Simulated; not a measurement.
# F11Rb4Co2, r2SCAN +U: a self-consistent calculation at fixed positions

Program: an electronic-structure code (development build), plane waves with its own PAW datasets. The cell is a crystal's, with a point defect. It was generated, and needn't be a real material.

## Input

Lengths are in Å, energies in eV and positions fractional. Keys for the starting density, mixing and convergence are left out.

```yaml
crystal:
  lattice:
    - [-4.293257, 8.566774, 4.379889]
    - [4.178995, 0.018202, 4.229224]
    - [4.276299, 4.314459, -0.079101]
  atoms:
    - { symbol: F, position: [0.390568, 0.572202, 0.202626], spin: 0.0 }
    - { symbol: F, position: [0.906968, 0.093276, 0.183462], spin: 0.0 }
    - { symbol: F, position: [0.10617, 0.89906, 0.199299], spin: 0.0 }
    - { symbol: F, position: [0.590161, 0.359813, 0.21793], spin: 0.0 }
    - { symbol: F, position: [0.104399, 0.923942, 0.776132], spin: 0.0 }
    - { symbol: F, position: [0.410126, 0.588691, 0.82473], spin: 0.0 }
    - { symbol: F, position: [0.899275, 0.107294, 0.795588], spin: 0.0 }
    - { symbol: F, position: [0.096821, 0.27366, 0.812173], spin: 0.0 }
    - { symbol: F, position: [0.596868, 0.777514, 0.81248], spin: 0.0 }
    - { symbol: F, position: [0.415909, 0.226156, 0.184587], spin: 0.0 }
    - { symbol: F, position: [0.906299, 0.695152, 0.190882], spin: 0.0 }
    - { symbol: Rb, position: [0.132406, 0.385159, 0.264851], spin: 0.0 }
    - { symbol: Rb, position: [0.618594, 0.874091, 0.27309], spin: 0.0 }
    - { symbol: Rb, position: [0.377327, 0.140019, 0.760403], spin: 0.0 }
    - { symbol: Rb, position: [0.890784, 0.627558, 0.748533], spin: 0.0 }
    - { symbol: Co, position: [0.988931, 0.994035, 0.029507], spin: 3.0 }
    - { symbol: Co, position: [0.513103, 0.478132, 0.011133], spin: 3.0 }
kpoints:
  mp_grid: { grid: [2, 4, 4], shift: [0.0, 0.0, 0.0] }
magnetization:
  spin_polarized: true
scf:
  occupations: { method: fermi_dirac, width: 0.0111 }
hamiltonian:
  pseudopotentials: { kind: paw }
  xc: r2scan
  hubbard:
    projectors: all-electron-ortho-atomic
    sites: [{ species: Co, l: d, u_eff: 6.65 }]
basis:
  ecutwfc: 500
```

## Result

- Free energy: -32279.4525 eV per cell, -1898.7913 eV per atom (its zero depends on the PAW datasets)
- Energy extrapolated to zero smearing: -32279.4525 eV per cell
- Valence electrons: 147
- k-points at the start of the run: 20
- Spin: collinear
- Total spin moment of the cell: about 3.0 μB

Electrons near each atom are the smooth valence density's integral over a sphere (radii in Å: F 0.96, Rb 1.40, Co 1.39). The spheres may overlap, only waves up to 11 Å⁻¹ are summed, and the values aren't ionic charges. The spin moments are the program's own, from other spheres that don't overlap.

| Atom | Electrons | Spin moment, μB |
|---|---|---|
| F 1 | 6.83 | 0.10 |
| F 2 | 7.18 | 0.07 |
| F 3 | 6.77 | -0.04 |
| F 4 | 6.97 | 0.01 |
| F 5 | 6.73 | -0.01 |
| F 6 | 6.85 | -0.01 |
| F 7 | 6.76 | -0.04 |
| F 8 | 6.81 | 0.01 |
| F 9 | 6.87 | 0.01 |
| F 10 | 7.04 | 0.01 |
| F 11 | 6.84 | 0.02 |
| Rb 12 | 7.47 | 0.00 |
| Rb 13 | 7.46 | 0.00 |
| Rb 14 | 7.45 | 0.00 |
| Rb 15 | 7.46 | 0.00 |
| Co 16 | 21.60 | 0.78 |
| Co 17 | 21.72 | 1.43 |

Long-wave Fourier components of the smooth valence density, as its integral over the cell times exp(-iG·r), in electrons:

| h k l | d, Å | Re | Im |
|---|---|---|---|
| 1 0 0 | 9.981 | 4.88 | -3.40 |
| 1 0 1 | 5.207 | 3.18 | 5.21 |
| 0 1 0 | 5.130 | 4.27 | -1.15 |
| 0 1 1 | 5.103 | -2.86 | 3.27 |
| 0 0 1 | 5.025 | 51.5 | -9.82 |
| 2 0 0 | 4.990 | 55.0 | 5.01 |
| 1 1 1 | 4.902 | 57.2 | -6.61 |
| 1 -1 0 | 4.874 | 53.0 | 2.26 |
| 1 1 0 | 4.304 | 30.4 | 5.45 |
| 2 0 1 | 4.294 | 28.8 | 0.74 |
| 1 -1 -1 | 4.254 | 40.5 | 1.80 |
| 1 0 -1 | 4.003 | -2.29 | -4.37 |
| 2 1 1 | 3.925 | 0.36 | 2.54 |
| 2 -1 0 | 3.885 | -2.56 | -2.88 |

This state isn't known to be the ground state.
